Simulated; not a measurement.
# Sb4Nd3Au7, a composed functional: a self-consistent calculation at fixed positions

Program: an electronic-structure code (development build), plane waves with its own PAW datasets. The cell is a known structure type with other elements put in, then strained and with its atoms displaced. It was generated, and needn't be a real material.

## Input

Lengths are in Å, energies in eV and positions fractional. Keys for the starting density, mixing and convergence are left out.

```yaml
crystal:
  lattice:
    - [-0.037634, 4.287741, 0.024768]
    - [8.288373, -2.21593, 0.053148]
    - [-1.886967, 2.113109, -8.028515]
  atoms:
    - { symbol: Sb, position: [0.42549, 0.152478, 0.425119] }
    - { symbol: Sb, position: [0.639671, 0.837549, 0.568431] }
    - { symbol: Nd, position: [0.147489, 0.659499, 0.297219] }
    - { symbol: Nd, position: [0.883625, 0.359989, 0.673353] }
    - { symbol: Nd, position: [0.458608, 0.962146, 0.966307] }
    - { symbol: Au, position: [0.088381, 0.039649, 0.729897] }
    - { symbol: Au, position: [0.835511, 0.929971, 0.284873] }
    - { symbol: Au, position: [0.328843, 0.541477, 0.83611] }
    - { symbol: Au, position: [0.588107, 0.420848, 0.167807] }
    - { symbol: Au, position: [0.992353, 0.710856, 0.676924] }
    - { symbol: Au, position: [0.988721, 0.288132, 0.299858] }
    - { symbol: Au, position: [0.477759, 0.492523, 0.493061] }
    - { symbol: Sb, position: [0.212443, 0.31708, 0.954419] }
    - { symbol: Sb, position: [0.846259, 0.672788, 0.010039] }
kpoints:
  mp_grid: { grid: [5, 3, 3], shift: [0.5, 0.5, 0.0] }
magnetization:
  spin_polarized: false
scf:
  occupations: { method: cold, width: 0.0873 }
  lower_state_search: "off"
hamiltonian:
  pseudopotentials: { kind: paw }
  xc: { exchange: { b88: 0.78, rpbe: 0.22 }, correlation: pbe }
basis:
  ecutwfc: 420
```

## Result

- Free energy: -140359.2956 eV per cell, -10025.6640 eV per atom (its zero depends on the PAW datasets)
- Energy extrapolated to zero smearing: -140359.2638 eV per cell
- Valence electrons: 235
- k-points at the start of the run: 23
- Spin: not polarised

Electrons near each atom are the smooth valence density's integral over a sphere (radii in Å: Sb 1.40, Nd 1.40, Au 1.40). The spheres may overlap, only waves up to 11 Å⁻¹ are summed, and the values aren't ionic charges.

| Atom | Electrons |
|---|---|
| Sb 1 | 13.31 |
| Sb 2 | 13.46 |
| Nd 3 | 11.69 |
| Nd 4 | 11.86 |
| Nd 5 | 11.53 |
| Au 6 | 18.09 |
| Au 7 | 18.02 |
| Au 8 | 18.46 |
| Au 9 | 18.22 |
| Au 10 | 18.16 |
| Au 11 | 18.11 |
| Au 12 | 18.15 |
| Sb 13 | 13.59 |
| Sb 14 | 13.43 |

Long-wave Fourier components of the smooth valence density, as its integral over the cell times exp(-iG·r), in electrons:

| h k l | d, Å | Re | Im |
|---|---|---|---|
| 0 1 0 | 8.039 | -25.1 | 2.31 |
| 0 0 1 | 8.025 | -14.3 | 2.56 |
| 0 1 -1 | 6.490 | 9.63 | -1.96 |
| 0 1 1 | 5.113 | -27.0 | 0.30 |
| 1 -1 1 | 4.079 | 0.37 | -0.42 |
| 1 0 0 | 4.063 | 10.6 | -2.20 |
| 0 2 0 | 4.019 | 11.4 | 13.7 |
| 0 0 2 | 4.013 | -18.0 | 7.50 |
| 0 2 -1 | 3.987 | -12.7 | -7.48 |
| 1 -1 0 | 3.982 | 32.2 | 3.06 |
| 0 1 -2 | 3.982 | -24.9 | -1.24 |
| 1 0 1 | 3.926 | 24.8 | -0.09 |
| 1 -2 1 | 3.404 | -6.01 | 9.67 |
| 1 0 -1 | 3.384 | -19.9 | -18.5 |

This state isn't known to be the ground state.
